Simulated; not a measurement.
# Ga4S4, r2SCAN: a self-consistent calculation at fixed positions

Program: an electronic-structure code (development build), plane waves with its own PAW datasets. The cell is disordered. It was generated, and needn't be a real material.

## Input

Lengths are in Å, energies in eV and positions fractional. Keys for the starting density, mixing and convergence are left out.

```yaml
crystal:
  lattice:
    - [4.584698, 0.311971, 0.31556]
    - [-0.522406, 5.958695, -0.020256]
    - [0.246392, 0.014914, 6.365838]
  atoms:
    - { symbol: Ga, position: [0.851025, 0.149573, 0.603249] }
    - { symbol: Ga, position: [0.195199, 0.385413, 0.187498] }
    - { symbol: Ga, position: [0.169271, 0.866121, 0.27913] }
    - { symbol: Ga, position: [0.738327, 0.74472, 0.901098] }
    - { symbol: S, position: [0.290561, 0.05644, 0.867549] }
    - { symbol: S, position: [0.689773, 0.115275, 0.179299] }
    - { symbol: S, position: [0.718577, 0.584403, 0.472722] }
    - { symbol: S, position: [0.224127, 0.495122, 0.730813] }
kpoints:
  mp_grid: { grid: [4, 3, 3], shift: [0.0, 0.0, 0.5] }
magnetization:
  spin_polarized: false
scf:
  occupations: { method: fermi_dirac }
  lower_state_search: "off"
hamiltonian:
  pseudopotentials: { kind: paw }
  xc: r2scan
basis:
  ecutwfc: 500
```

## Result

- Free energy: -18781.9509 eV per cell, -2347.7439 eV per atom (its zero depends on the PAW datasets)
- Energy extrapolated to zero smearing: -18781.8734 eV per cell
- Valence electrons: 76
- k-points at the start of the run: 19
- Spin: not polarised

Electrons near each atom are the smooth valence density's integral over a sphere (radii in Å: Ga 1.40, S 1.32). The spheres may overlap, only waves up to 11 Å⁻¹ are summed, and the values aren't ionic charges.

| Atom | Electrons |
|---|---|
| Ga 1 | 11.58 |
| Ga 2 | 11.60 |
| Ga 3 | 11.62 |
| Ga 4 | 11.57 |
| S 5 | 5.07 |
| S 6 | 5.11 |
| S 7 | 5.04 |
| S 8 | 5.02 |

Long-wave Fourier components of the smooth valence density, as the integral over the cell of the density times exp(-iG·r), in electrons:

| h k l | d, Å | Re | Im |
|---|---|---|---|
| 0 0 1 | 6.334 | 2.50 | -5.17 |
| 0 1 0 | 5.980 | 4.57 | 0.65 |
| 1 0 0 | 4.579 | 11.7 | -0.28 |
| 0 1 -1 | 4.354 | -1.19 | 6.52 |
| 0 1 1 | 4.343 | -2.46 | 7.84 |
| 1 0 1 | 3.915 | -24.0 | -7.93 |
| 1 -1 0 | 3.670 | 6.39 | 8.68 |
| 1 1 0 | 3.602 | -1.47 | 2.06 |
| 1 0 -1 | 3.535 | 13.0 | -0.50 |
| 1 -1 1 | 3.303 | 2.78 | 4.09 |
| 1 1 1 | 3.249 | -15.7 | -0.45 |
| 0 0 2 | 3.167 | -11.9 | -2.46 |
| 1 -1 -1 | 3.062 | 14.8 | -6.62 |
| 1 1 -1 | 3.025 | -22.4 | 6.48 |

This state isn't known to be the ground state.
